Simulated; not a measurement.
# UNaO4, PBE0: a self-consistent calculation at fixed positions

Program: an electronic-structure code (development build), plane waves with its own PAW datasets. The cell matches entry 9001846 of the Crystallography Open Database, at 1.000 times its volume per atom.

## Input

Lengths are in Å, energies in eV and positions fractional. Keys for the starting density, mixing and convergence are left out.

```yaml
crystal:
  lattice:
    - [1.977, 1.14142, 5.88667]
    - [-1.977, 1.14142, 5.88667]
    - [0.0, -2.28284, 5.88667]
  atoms:
    - { symbol: U, position: [0.0, 0.0, 0.0], spin: 2.0 }
    - { symbol: Na, position: [0.5, 0.5, 0.5] }
    - { symbol: O, position: [0.1069, 0.1069, 0.1069] }
    - { symbol: O, position: [0.8931, 0.8931, 0.8931] }
    - { symbol: O, position: [0.3488, 0.3488, 0.3488] }
    - { symbol: O, position: [0.6512, 0.6512, 0.6512] }
kpoints:
  mp_grid: { grid: [5, 5, 5], shift: [0, 0, 0] }
magnetization:
  spin_polarized: true
scf:
  occupations: { method: fermi_dirac }
hamiltonian:
  pseudopotentials: { kind: paw }
  xc: pbe0
basis:
  ecutwfc: 420
```

## Result

- Free energy: -17846.3066 eV per cell, -2974.3844 eV per atom (its zero depends on the PAW datasets)
- Energy extrapolated to zero smearing: -17846.3011 eV per cell
- Valence electrons: 47
- k-points at the start of the run: 19
- Spin: collinear
- Total spin moment of the cell: about 1.0 μB

Electrons near each atom are the smooth valence density's integral over a sphere (radii in Å: U 1.40, Na 1.40, O 0.95). The spheres may overlap, only waves up to 11 Å⁻¹ are summed, and the values aren't ionic charges. The spin moments are the program's own, from other spheres that don't overlap.

| Atom | Electrons | Spin moment, μB |
|---|---|---|
| U 1 | 11.60 | -0.03 |
| Na 2 | 8.26 | 0.00 |
| O 3 | 5.77 | 0.04 |
| O 4 | 5.77 | 0.04 |
| O 5 | 5.66 | 0.49 |
| O 6 | 5.66 | 0.49 |

Long-wave Fourier components of the smooth valence density, as the integral over the cell of the density times exp(-iG·r), in electrons:

| h k l | d, Å | Re | Im |
|---|---|---|---|
| 1 1 1 | 5.887 | 8.25 | 0.00 |
| 0 0 1 | 3.362 | 1.33 | 0.00 |
| 0 1 0 | 3.362 | 1.33 | 0.00 |
| 1 0 0 | 3.362 | 1.33 | 0.00 |
| 1 1 0 | 3.193 | 11.8 | 0.00 |
| 0 1 1 | 3.193 | 11.8 | 0.00 |
| 1 0 1 | 3.193 | 11.8 | 0.00 |
| 2 2 2 | 2.943 | 13.3 | 0.00 |
| 1 1 2 | 2.706 | -3.32 | 0.00 |
| 1 2 1 | 2.706 | -3.32 | 0.00 |
| 2 1 1 | 2.706 | -3.32 | 0.00 |
| 1 2 2 | 2.458 | -10.4 | 0.00 |
| 2 2 1 | 2.458 | -10.4 | 0.00 |
| 2 1 2 | 2.458 | -10.4 | 0.00 |

This state isn't known to be the ground state. An open f shell has many self-consistent states, and a run often ends in a higher one.
